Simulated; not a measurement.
# Ge4Yb4, a composed functional: a self-consistent calculation at fixed positions

Program: an electronic-structure code (development build), plane waves with its own PAW datasets. The cell is a known structure type with other elements put in, then strained and with its atoms displaced. It was generated, and needn't be a real material.

## Input

Lengths are in Å, energies in eV and positions fractional. Keys for the starting density, mixing and convergence are left out.

```yaml
crystal:
  lattice:
    - [7.464851, -0.007845, -0.174079]
    - [-0.004296, 3.876262, -0.062715]
    - [-0.13198, -0.086841, 5.391886]
  atoms:
    - { symbol: Ge, position: [0.044827, 0.234844, 0.640705] }
    - { symbol: Ge, position: [0.434593, 0.766345, 0.105974] }
    - { symbol: Ge, position: [0.518576, 0.267302, 0.865579] }
    - { symbol: Ge, position: [0.910596, 0.818919, 0.35359] }
    - { symbol: Yb, position: [0.15889, 0.241524, 0.046228] }
    - { symbol: Yb, position: [0.338125, 0.739344, 0.657534] }
    - { symbol: Yb, position: [0.653161, 0.273168, 0.320531] }
    - { symbol: Yb, position: [0.803875, 0.685217, 0.914541] }
kpoints:
  mp_grid: { grid: [3, 5, 4], shift: [0.5, 0.0, 0.0] }
magnetization:
  spin_polarized: false
scf:
  occupations: { method: fermi_dirac }
  lower_state_search: standard
hamiltonian:
  pseudopotentials: { kind: paw }
  xc: { exchange: r2scan, correlation: pbesol }
basis:
  ecutwfc: 500
```

## Result

- Free energy: -72503.7700 eV per cell, -9062.9713 eV per atom (its zero depends on the PAW datasets)
- Energy extrapolated to zero smearing: -72503.6067 eV per cell
- Valence electrons: 152
- k-points at the start of the run: 31
- Spin: not polarised

Electrons near each atom are the smooth valence density's integral over a sphere (radii in Å: Ge 1.40, Yb 1.40). The spheres may overlap, only waves up to 11 Å⁻¹ are summed, and the values aren't ionic charges.

| Atom | Electrons |
|---|---|
| Ge 1 | 13.40 |
| Ge 2 | 13.59 |
| Ge 3 | 13.67 |
| Ge 4 | 13.34 |
| Yb 5 | 22.35 |
| Yb 6 | 22.41 |
| Yb 7 | 22.35 |
| Yb 8 | 22.32 |

Long-wave Fourier components of the smooth valence density, as its integral over the cell times exp(-iG·r), in electrons:

| h k l | d, Å | Re | Im |
|---|---|---|---|
| 1 0 0 | 7.458 | -6.29 | 1.25 |
| 0 0 1 | 5.385 | 20.2 | 4.66 |
| 1 0 -1 | 4.469 | -20.8 | -2.69 |
| 1 0 1 | 4.270 | 15.2 | -1.50 |
| 0 1 0 | 3.875 | -4.71 | -2.32 |
| 2 0 0 | 3.729 | -4.74 | 3.43 |
| 1 -1 0 | 3.443 | 8.52 | -2.34 |
| 1 1 0 | 3.434 | 1.77 | -11.6 |
| 0 1 -1 | 3.195 | 6.98 | 3.67 |
| 2 0 -1 | 3.137 | 11.7 | -5.42 |
| 0 1 1 | 3.098 | -19.2 | -9.35 |
| 2 0 1 | 2.999 | -26.1 | -4.47 |
| 1 1 -1 | 2.964 | -48.2 | -3.57 |
| 1 -1 1 | 2.910 | 16.3 | -3.52 |

This state isn't known to be the ground state.
